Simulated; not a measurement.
# O8Fe4LiSr, PBE +U: a self-consistent calculation at fixed positions

Program: an electronic-structure code (development build), plane waves with its own PAW datasets. The cell is a known structure type with other elements put in, at an estimated volume. It was generated, and needn't be a real material.

## Input

Lengths are in Å, energies in eV and positions fractional. Keys for the starting density, mixing and convergence are left out.

```yaml
crystal:
  lattice:
    - [5.22004643, 0.0, 0.0]
    - [-2.61002372, 4.5206939, 0.0]
    - [0.0, 0.0, 7.7591919]
  atoms:
    - { symbol: O, position: [0.3333, 0.6667, 0.0] }
    - { symbol: O, position: [0.6667, 0.3333, 0.0] }
    - { symbol: O, position: [0.346, 0.0, 0.28] }
    - { symbol: O, position: [0.0, 0.346, 0.28] }
    - { symbol: O, position: [0.654, 0.654, 0.28] }
    - { symbol: O, position: [0.0, 0.654, 0.72] }
    - { symbol: O, position: [0.654, 0.0, 0.72] }
    - { symbol: O, position: [0.346, 0.346, 0.72] }
    - { symbol: Fe, position: [0.3333, 0.6667, 0.225] }
    - { symbol: Fe, position: [0.3333, 0.6667, 0.775] }
    - { symbol: Fe, position: [0.6667, 0.3333, 0.775] }
    - { symbol: Fe, position: [0.6667, 0.3333, 0.225] }
    - { symbol: Li, position: [0.0, 0.0, 0.0] }
    - { symbol: Sr, position: [0.0, 0.0, 0.5] }
kpoints:
  mp_grid: { grid: [4, 4, 3], shift: [0.0, 0.0, 0.5] }
magnetization:
  spin_polarized: true
scf:
  occupations: { method: cold, width: 0.1699 }
hamiltonian:
  pseudopotentials: { kind: paw }
  xc: pbe
  hubbard:
    projectors: all-electron-ortho-atomic
    sites: [{ species: Fe, l: d, u_eff: 1.23 }]
basis:
  ecutwfc: 420
```

## Result

- Free energy: -26207.7940 eV per cell, -1871.9853 eV per atom (its zero depends on the PAW datasets)
- Energy extrapolated to zero smearing: -26207.7992 eV per cell
- Valence electrons: 125
- k-points at the start of the run: 26 (the crystal's symmetry wasn't imposed)
- Spin: collinear
- Total spin moment of the cell: about 0.0 μB

Electrons near each atom are the smooth valence density's integral over a sphere (radii in Å: O 0.95, Fe 1.40, Li 1.40, Sr 1.40). The spheres may overlap, only waves up to 11 Å⁻¹ are summed, and the values aren't ionic charges. The spin moments are the program's own, from other spheres that don't overlap.

| Atom | Electrons | Spin moment, μB |
|---|---|---|
| O 1 | 5.75 | 0.00 |
| O 2 | 5.75 | 0.00 |
| O 3 | 5.79 | 0.00 |
| O 4 | 5.79 | 0.00 |
| O 5 | 5.79 | 0.00 |
| O 6 | 5.79 | 0.00 |
| O 7 | 5.79 | 0.00 |
| O 8 | 5.79 | 0.00 |
| Fe 9 | 17.52 | 2.86 |
| Fe 10 | 17.52 | -2.86 |
| Fe 11 | 17.52 | 2.86 |
| Fe 12 | 17.52 | -2.86 |
| Li 13 | 2.15 | 0.00 |
| Sr 14 | 8.13 | 0.00 |

Long-wave Fourier components of the smooth valence density, as its integral over the cell times exp(-iG·r), in electrons:

| h k l | d, Å | Re | Im |
|---|---|---|---|
| 0 0 1 | 7.759 | 8.49 | 0.00 |
| 0 1 0 | 4.521 | -24.6 | 0.00 |
| 1 -1 0 | 4.521 | -24.6 | 0.00 |
| 1 0 0 | 4.521 | -24.6 | 0.00 |
| 0 1 1 | 3.906 | -12.9 | 0.00 |
| 0 1 -1 | 3.906 | -12.9 | 0.00 |
| 1 -1 1 | 3.906 | -13.0 | 0.00 |
| 1 -1 -1 | 3.906 | -13.0 | 0.00 |
| 1 0 1 | 3.906 | -12.9 | 0.00 |
| 1 0 -1 | 3.906 | -12.9 | 0.00 |
| 0 0 2 | 3.880 | -58.5 | 0.00 |
| 0 1 2 | 2.944 | 24.1 | 0.00 |
| 0 1 -2 | 2.944 | 24.1 | 0.00 |
| 1 -1 2 | 2.944 | 24.1 | 0.00 |

This state isn't known to be the ground state.
